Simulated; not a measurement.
# TmS, PBE: a self-consistent calculation at fixed positions

Program: an electronic-structure code (development build), plane waves with its own PAW datasets. The cell is a known structure type with other elements put in, then strained and with its atoms displaced. It was generated, and needn't be a real material.

## Input

Lengths are in Å, energies in eV and positions fractional. Keys for the starting density, mixing and convergence are left out.

```yaml
crystal:
  lattice:
    - [0.010767, 2.559835, 2.560295]
    - [2.827193, -0.047828, 2.618889]
    - [2.738295, 2.529531, 0.04107]
  atoms:
    - { symbol: Tm, position: [0.496031, 0.496094, 0.509297] }
    - { symbol: S, position: [0.998071, 0.012354, 0.982029] }
kpoints:
  mp_grid: { grid: [6, 6, 6], shift: [0.5, 0.0, 0.5] }
magnetization:
  spin_polarized: false
scf:
  occupations: { method: fermi_dirac }
  lower_state_search: "off"
hamiltonian:
  pseudopotentials: { kind: paw }
  xc: pbe
basis:
  ecutwfc: 420
```

## Result

- Free energy: -13817.3409 eV per cell, -6908.6705 eV per atom (its zero depends on the PAW datasets)
- Energy extrapolated to zero smearing: -13817.1839 eV per cell
- Valence electrons: 29
- k-points at the start of the run: 108
- Spin: not polarised

Electrons near each atom are the smooth valence density's integral over a sphere (radii in Å: Tm 1.40, S 1.32). The spheres may overlap, only waves up to 11 Å⁻¹ are summed, and the values aren't ionic charges.

| Atom | Electrons |
|---|---|
| Tm 1 | 21.19 |
| S 2 | 5.67 |

Long-wave Fourier components of the smooth valence density, as its integral over the cell times exp(-iG·r), in electrons:

| h k l | d, Å | Re | Im |
|---|---|---|---|
| 0 1 0 | 3.113 | -13.3 | -0.63 |
| 1 1 1 | 3.040 | -13.2 | 0.28 |
| 1 0 0 | 3.024 | -13.2 | -0.36 |
| 0 0 1 | 2.982 | -13.1 | 1.23 |
| 0 1 1 | 2.775 | 17.5 | -0.43 |
| 1 0 1 | 2.568 | 16.2 | -0.23 |
| 1 1 0 | 2.568 | 16.2 | 0.57 |
| 1 2 1 | 1.921 | 11.8 | 0.15 |
| 1 -1 0 | 1.913 | 11.7 | 0.07 |
| 1 1 2 | 1.858 | 11.3 | -0.63 |
| 1 0 -1 | 1.851 | 11.2 | 0.83 |
| 0 1 -1 | 1.821 | 10.9 | 0.78 |
| 2 1 1 | 1.810 | 10.9 | 0.19 |
| 0 2 1 | 1.682 | -9.36 | 0.07 |

This state isn't known to be the ground state.
